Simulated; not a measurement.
# TbRh2Si2, r2SCAN: a self-consistent calculation at fixed positions

Program: an electronic-structure code (development build), plane waves with its own PAW datasets. The cell is strained, with displaced atoms. It was generated, and needn't be a real material.

## Input

Lengths are in Å, energies in eV and positions fractional. Keys for the starting density, mixing and convergence are left out.

```yaml
crystal:
  lattice:
    - [-0.005636, 4.048333, 0.010068]
    - [4.049948, -0.005636, -0.00237]
    - [2.025082, 2.008919, -4.9925]
  atoms:
    - { symbol: Tb, position: [0.015377, 0.976406, 0.041125] }
    - { symbol: Rh, position: [0.70599, 0.277816, 0.451317] }
    - { symbol: Rh, position: [0.17932, 0.826977, 0.448297] }
    - { symbol: Si, position: [0.379165, 0.344332, 0.221225] }
    - { symbol: Si, position: [0.644481, 0.582484, 0.757973] }
kpoints:
  mp_grid: { grid: [5, 5, 4], shift: [0.0, 0.0, 0.5] }
magnetization:
  spin_polarized: false
scf:
  occupations: { method: fermi_dirac, width: 0.0798 }
  lower_state_search: standard
hamiltonian:
  pseudopotentials: { kind: paw }
  xc: r2scan
basis:
  ecutwfc: 500
```

## Result

- Free energy: -24062.7031 eV per cell, -4812.5406 eV per atom (its zero depends on the PAW datasets)
- Energy extrapolated to zero smearing: -24062.6672 eV per cell
- Valence electrons: 61
- k-points at the start of the run: 50
- Spin: not polarised

Electrons near each atom are the smooth valence density's integral over a sphere (radii in Å: Tb 1.40, Rh 1.40, Si 1.40). The spheres may overlap, only waves up to 11 Å⁻¹ are summed, and the values aren't ionic charges.

| Atom | Electrons |
|---|---|
| Tb 1 | 16.98 |
| Rh 2 | 16.66 |
| Rh 3 | 16.90 |
| Si 4 | 4.78 |
| Si 5 | 3.75 |

Long-wave Fourier components of the smooth valence density, as its integral over the cell times exp(-iG·r), in electrons:

| h k l | d, Å | Re | Im |
|---|---|---|---|
| 0 0 1 | 4.996 | -11.6 | -12.8 |
| 1 0 0 | 3.759 | 13.0 | -0.42 |
| 0 1 1 | 3.755 | 7.10 | -2.24 |
| 0 1 0 | 3.752 | 14.5 | 0.08 |
| 1 0 1 | 3.746 | 7.87 | -6.14 |
| 1 -1 0 | 2.867 | -2.81 | -16.2 |
| 1 1 1 | 2.859 | -6.68 | -8.88 |
| 1 0 -1 | 2.578 | 9.47 | 1.45 |
| 0 1 2 | 2.574 | 12.5 | -2.62 |
| 0 1 -1 | 2.571 | 7.59 | 5.96 |
| 1 0 2 | 2.566 | 9.87 | -4.23 |
| 0 0 2 | 2.498 | 21.9 | 5.59 |
| 1 -1 -1 | 2.491 | 26.1 | 6.58 |
| 1 1 0 | 2.485 | 27.5 | 1.06 |

This state isn't known to be the ground state.
